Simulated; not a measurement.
# F8Te2K2, a composed functional: a self-consistent calculation at fixed positions

Program: an electronic-structure code (development build), plane waves with its own PAW datasets. The cell is a known structure type with other elements put in, then strained and with its atoms displaced. It was generated, and needn't be a real material.

## Input

Lengths are in Å, energies in eV and positions fractional. Keys for the starting density, mixing and convergence are left out.

```yaml
crystal:
  lattice:
    - [5.127055, -0.031268, 0.00782]
    - [-0.042725, 7.000074, 0.031841]
    - [-2.228202, 0.048865, 7.744176]
  atoms:
    - { symbol: F, position: [0.427603, 0.031292, 0.35182] }
    - { symbol: F, position: [0.557389, 0.553813, 0.638609] }
    - { symbol: Te, position: [0.081552, 0.122088, 0.177195] }
    - { symbol: Te, position: [0.937428, 0.609228, 0.83211] }
    - { symbol: F, position: [0.051306, 0.834311, 0.208997] }
    - { symbol: F, position: [0.925357, 0.305075, 0.801355] }
    - { symbol: F, position: [0.970096, 0.143634, 0.405099] }
    - { symbol: F, position: [0.024105, 0.623644, 0.606525] }
    - { symbol: K, position: [0.659497, 0.587809, 0.289758] }
    - { symbol: K, position: [0.370483, 0.070224, 0.710656] }
    - { symbol: F, position: [0.697372, 0.177721, 0.05722] }
    - { symbol: F, position: [0.293407, 0.691504, 0.93429] }
kpoints:
  mp_grid: { grid: [4, 3, 3], shift: [0.0, 0.0, 0.5] }
magnetization:
  spin_polarized: false
scf:
  occupations: { method: fermi_dirac, width: 0.0706 }
  lower_state_search: "off"
hamiltonian:
  pseudopotentials: { kind: paw }
  xc: { exchange: { b88: 0.64, rpw86: 0.36 }, correlation: lyp }
basis:
  ecutwfc: 420
```

## Result

- Free energy: -23616.5172 eV per cell, -1968.0431 eV per atom (its zero depends on the PAW datasets)
- Energy extrapolated to zero smearing: -23616.4580 eV per cell
- Valence electrons: 106
- k-points at the start of the run: 19
- Spin: not polarised

Electrons near each atom are the smooth valence density's integral over a sphere (radii in Å: F 0.96, Te 1.40, K 1.40). The spheres may overlap, only waves up to 11 Å⁻¹ are summed, and the values aren't ionic charges.

| Atom | Electrons |
|---|---|
| F 1 | 6.68 |
| F 2 | 6.65 |
| Te 3 | 14.10 |
| Te 4 | 14.21 |
| F 5 | 6.68 |
| F 6 | 6.64 |
| F 7 | 6.64 |
| F 8 | 6.68 |
| K 9 | 7.76 |
| K 10 | 7.76 |
| F 11 | 6.70 |
| F 12 | 6.75 |

Long-wave Fourier components of the smooth valence density, as its integral over the cell times exp(-iG·r), in electrons:

| h k l | d, Å | Re | Im |
|---|---|---|---|
| 0 0 1 | 7.747 | 6.36 | 0.03 |
| 0 1 0 | 7.000 | 0.94 | -0.08 |
| 0 1 1 | 5.217 | -9.74 | -27.6 |
| 0 1 -1 | 5.170 | 10.3 | 26.5 |
| 1 0 0 | 4.929 | 22.7 | -0.03 |
| 1 0 -1 | 4.799 | 11.6 | 0.61 |
| 1 -1 0 | 4.048 | -5.86 | -15.1 |
| 1 1 0 | 4.013 | 2.34 | -17.8 |
| 1 -1 -1 | 3.985 | -15.0 | 25.6 |
| 1 1 -1 | 3.931 | 16.6 | 22.4 |
| 0 0 2 | 3.874 | -23.4 | 1.43 |
| 1 0 1 | 3.721 | 6.10 | -0.70 |
| 1 0 -2 | 3.558 | -5.77 | -1.20 |
| 0 2 0 | 3.500 | 1.73 | -47.0 |

This state isn't known to be the ground state.
